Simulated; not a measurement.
# Fe2Li4F12, BLYP: a self-consistent calculation at fixed positions

Program: an electronic-structure code (development build), plane waves with its own PAW datasets. The cell is a slab in vacuum. It was generated, and needn't be a real material.

## Input

Lengths are in Å, energies in eV and positions fractional. Keys for the starting density, mixing and convergence are left out.

```yaml
crystal:
  lattice:
    - [4.82872, 0.0, 0.0]
    - [2.340834, 4.247105, 0.0]
    - [0.0, 0.0, 24.91141522]
  atoms:
    - { symbol: Fe, position: [0.985311, 0.049982, 0.34120904] }
    - { symbol: Fe, position: [0.994416, 0.991867, 0.5180371] }
    - { symbol: Li, position: [0.345089, 0.322506, 0.42497237] }
    - { symbol: Li, position: [0.367975, 0.331575, 0.61067745] }
    - { symbol: Li, position: [0.661925, 0.692152, 0.42894231] }
    - { symbol: Li, position: [0.620828, 0.68808, 0.61302336] }
    - { symbol: F, position: [0.980218, 0.349181, 0.37921177] }
    - { symbol: F, position: [0.981063, 0.351328, 0.56778339] }
    - { symbol: F, position: [0.690616, 0.013219, 0.3827092] }
    - { symbol: F, position: [0.675546, 0.993312, 0.57317173] }
    - { symbol: F, position: [0.318238, 0.681152, 0.38351334] }
    - { symbol: F, position: [0.358038, 0.659426, 0.5745805] }
    - { symbol: F, position: [0.671386, 0.315232, 0.47237712] }
    - { symbol: F, position: [0.656809, 0.29574, 0.65841558] }
    - { symbol: F, position: [0.32408, 0.014841, 0.472637] }
    - { symbol: F, position: [0.304278, 0.044009, 0.65879096] }
    - { symbol: F, position: [0.995728, 0.673005, 0.47731308] }
    - { symbol: F, position: [0.002254, 0.712644, 0.65838671] }
kpoints:
  mp_grid: { grid: [4, 4, 1], shift: [0.5, 0.0, 0.0] }
magnetization:
  spin_polarized: false
scf:
  occupations: { method: fermi_dirac }
  lower_state_search: "off"
hamiltonian:
  pseudopotentials: { kind: paw }
  xc: blyp
efield:
  axis: 3
  dipole_correction: true
basis:
  ecutwfc: 420
```

## Result

- Free energy: -19525.0949 eV per cell, -1084.7275 eV per atom (its zero depends on the PAW datasets)
- Energy extrapolated to zero smearing: -19524.7266 eV per cell
- Valence electrons: 128
- k-points at the start of the run: 8
- Spin: not polarised

Electrons near each atom are the smooth valence density's integral over a sphere (radii in Å: Fe 1.40, Li 1.40, F 0.96). The spheres may overlap, only waves up to 11 Å⁻¹ are summed, and the values aren't ionic charges.

| Atom | Electrons |
|---|---|
| Fe 1 | 16.06 |
| Fe 2 | 15.60 |
| Li 3 | 3.65 |
| Li 4 | 4.44 |
| Li 5 | 3.49 |
| Li 6 | 4.35 |
| F 7 | 6.74 |
| F 8 | 6.58 |
| F 9 | 6.71 |
| F 10 | 6.62 |
| F 11 | 6.66 |
| F 12 | 6.65 |
| F 13 | 6.66 |
| F 14 | 6.44 |
| F 15 | 6.67 |
| F 16 | 6.42 |
| F 17 | 6.68 |
| F 18 | 6.38 |

Long-wave Fourier components of the smooth valence density, as its integral over the cell times exp(-iG·r), in electrons:

| h k l | d, Å | Re | Im |
|---|---|---|---|
| 0 0 1 | 24.911 | -101 | -1.07 |
| 0 0 2 | 12.456 | 39.0 | 1.73 |
| 0 0 3 | 8.304 | 12.6 | -0.82 |
| 0 0 4 | 6.228 | -24.3 | -2.84 |
| 0 0 5 | 4.982 | 2.38 | 8.31 |
| 0 1 0 | 4.247 | 24.4 | -4.99 |
| 1 0 0 | 4.229 | 22.3 | 3.23 |
| 0 1 1 | 4.187 | -20.9 | -5.07 |
| 0 1 -1 | 4.187 | -15.1 | 10.0 |
| 1 0 1 | 4.169 | -14.9 | -13.8 |
| 1 0 -1 | 4.169 | -18.3 | 8.43 |
| 1 1 0 | 4.167 | 24.1 | 1.75 |
| 0 0 6 | 4.152 | 22.7 | -11.4 |
| 1 1 1 | 4.109 | -22.2 | -10.8 |

This state isn't known to be the ground state.
